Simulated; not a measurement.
# YbPd2Ge2, r2SCANh: a self-consistent calculation at fixed positions

Program: an electronic-structure code (development build), plane waves with its own PAW datasets. The cell is a known structure type with other elements put in, at an estimated volume. It was generated, and needn't be a real material.

## Input

Lengths are in Å, energies in eV and positions fractional. Keys for the starting density, mixing and convergence are left out.

```yaml
crystal:
  lattice:
    - [0.0, 4.0404807, 0.0]
    - [4.0404807, 0.0, 0.0]
    - [2.02024085, 2.02024085, -4.92256473]
  atoms:
    - { symbol: Yb, position: [0.0, 0.0, 0.0], spin: 1.0 }
    - { symbol: Pd, position: [0.75, 0.25, 0.5], spin: 1.0 }
    - { symbol: Pd, position: [0.25, 0.75, 0.5], spin: 1.0 }
    - { symbol: Ge, position: [0.383, 0.383, 0.234] }
    - { symbol: Ge, position: [0.617, 0.617, 0.766] }
kpoints:
  mp_grid: { grid: [5, 5, 4], shift: [0, 0, 0] }
magnetization:
  spin_polarized: true
scf:
  occupations: { method: gaussian, width: 0.0154 }
hamiltonian:
  pseudopotentials: { kind: paw }
  xc: r2scanh
basis:
  ecutwfc: 500
```

## Result

- Free energy: -36382.4007 eV per cell, -7276.4801 eV per atom (its zero depends on the PAW datasets)
- Energy extrapolated to zero smearing: -36382.4006 eV per cell
- Valence electrons: 88
- k-points at the start of the run: 33
- Spin: collinear, with every site's spin moment under 0.01 μB

Electrons near each atom are the smooth valence density's integral over a sphere (radii in Å: Yb 1.40, Pd 1.40, Ge 1.40). The spheres may overlap, only waves up to 11 Å⁻¹ are summed, and the values aren't ionic charges.

| Atom | Electrons |
|---|---|
| Yb 1 | 22.18 |
| Pd 2 | 17.70 |
| Pd 3 | 17.70 |
| Ge 4 | 13.58 |
| Ge 5 | 13.58 |

Long-wave Fourier components of the smooth valence density, as its integral over the cell times exp(-iG·r), in electrons:

| h k l | d, Å | Re | Im |
|---|---|---|---|
| 0 0 1 | 4.923 | -7.55 | 0.00 |
| 0 1 1 | 3.738 | 2.37 | 0.00 |
| 1 0 1 | 3.738 | 2.37 | 0.00 |
| 0 1 0 | 3.738 | 2.37 | 0.00 |
| 1 0 0 | 3.738 | 2.37 | 0.00 |
| 1 1 1 | 2.857 | 12.3 | 0.00 |
| 1 -1 0 | 2.857 | 12.3 | 0.00 |
| 0 1 -1 | 2.547 | 25.1 | 0.00 |
| 1 0 -1 | 2.547 | 25.1 | 0.00 |
| 0 1 2 | 2.547 | 25.1 | 0.00 |
| 1 0 2 | 2.547 | 25.1 | 0.00 |
| 1 1 0 | 2.471 | 35.7 | 0.00 |
| 1 1 2 | 2.471 | 35.7 | 0.00 |
| 1 -1 1 | 2.471 | 35.7 | 0.00 |

This state isn't known to be the ground state.
